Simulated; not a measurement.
# Ru4Th2, a composed functional: a self-consistent calculation at fixed positions

Program: an electronic-structure code (development build), plane waves with its own PAW datasets. The cell matches entry 1537794 of the Crystallography Open Database, at 0.992 times its volume per atom.

## Input

Lengths are in Å, energies in eV and positions fractional. Keys for the starting density, mixing and convergence are left out.

```yaml
crystal:
  lattice:
    - [0.0, 3.81581829, 3.81581829]
    - [3.81581829, 0.0, 3.81581829]
    - [3.81581829, 3.81581829, 0.0]
  atoms:
    - { symbol: Ru, position: [0.625, 0.625, 0.625] }
    - { symbol: Ru, position: [0.125, 0.625, 0.625] }
    - { symbol: Ru, position: [0.625, 0.625, 0.125] }
    - { symbol: Ru, position: [0.625, 0.125, 0.625] }
    - { symbol: Th, position: [0.0, 0.0, 0.0] }
    - { symbol: Th, position: [0.25, 0.25, 0.25] }
kpoints:
  mp_grid: { grid: [2, 2, 2], shift: [0, 0, 0] }
magnetization:
  spin_polarized: false
scf:
  occupations: { method: fermi_dirac }
hamiltonian:
  pseudopotentials: { kind: paw }
  xc:
    exchange: pbe
    correlation: pbe
    exx: { coeff: 0.239, omega: 0.125 }
basis:
  ecutwfc: 420
```

## Result

The hybrid ran on the mesh above. Its free energy and density were then corrected to a 4×4×4 mesh, by adding the change that a PBE run showed between the two meshes.

- Free energy: -49994.5048 eV per cell, -8332.4175 eV per atom (its zero depends on the PAW datasets)
- Valence electrons: 88
- k-points at the start of the run: 3
- Spin: not polarised

Electrons near each atom are the smooth valence density's integral over a sphere (radii in Å: Ru 1.40, Th 1.40). The spheres may overlap, only waves up to 11 Å⁻¹ are summed, and the values aren't ionic charges.

| Atom | Electrons |
|---|---|
| Ru 1 | 15.33 |
| Ru 2 | 15.33 |
| Ru 3 | 15.33 |
| Ru 4 | 15.33 |
| Th 5 | 8.63 |
| Th 6 | 8.63 |

Long-wave Fourier components of the smooth valence density, as its integral over the cell times exp(-iG·r), in electrons:

| h k l | d, Å | Re | Im |
|---|---|---|---|
| 0 0 1 | 4.406 | -10.9 | 10.9 |
| 0 1 0 | 4.406 | -10.9 | 10.9 |
| 1 0 0 | 4.406 | -10.9 | 10.9 |
| 1 1 1 | 4.406 | -10.9 | -10.9 |
| 0 1 -1 | 2.698 | 5.77 | 0.00 |
| 1 0 -1 | 2.698 | 5.77 | 0.00 |
| 1 1 2 | 2.698 | 5.77 | 0.00 |
| 1 2 1 | 2.698 | 5.77 | 0.00 |
| 1 -1 0 | 2.698 | 5.77 | 0.00 |
| 2 1 1 | 2.698 | 5.77 | 0.00 |
| 0 1 2 | 2.301 | 11.9 | 11.9 |
| 0 2 1 | 2.301 | 11.9 | 11.9 |
| 1 0 2 | 2.301 | 11.9 | 11.9 |
| 1 1 -1 | 2.301 | 11.9 | -11.9 |

This state isn't known to be the ground state.
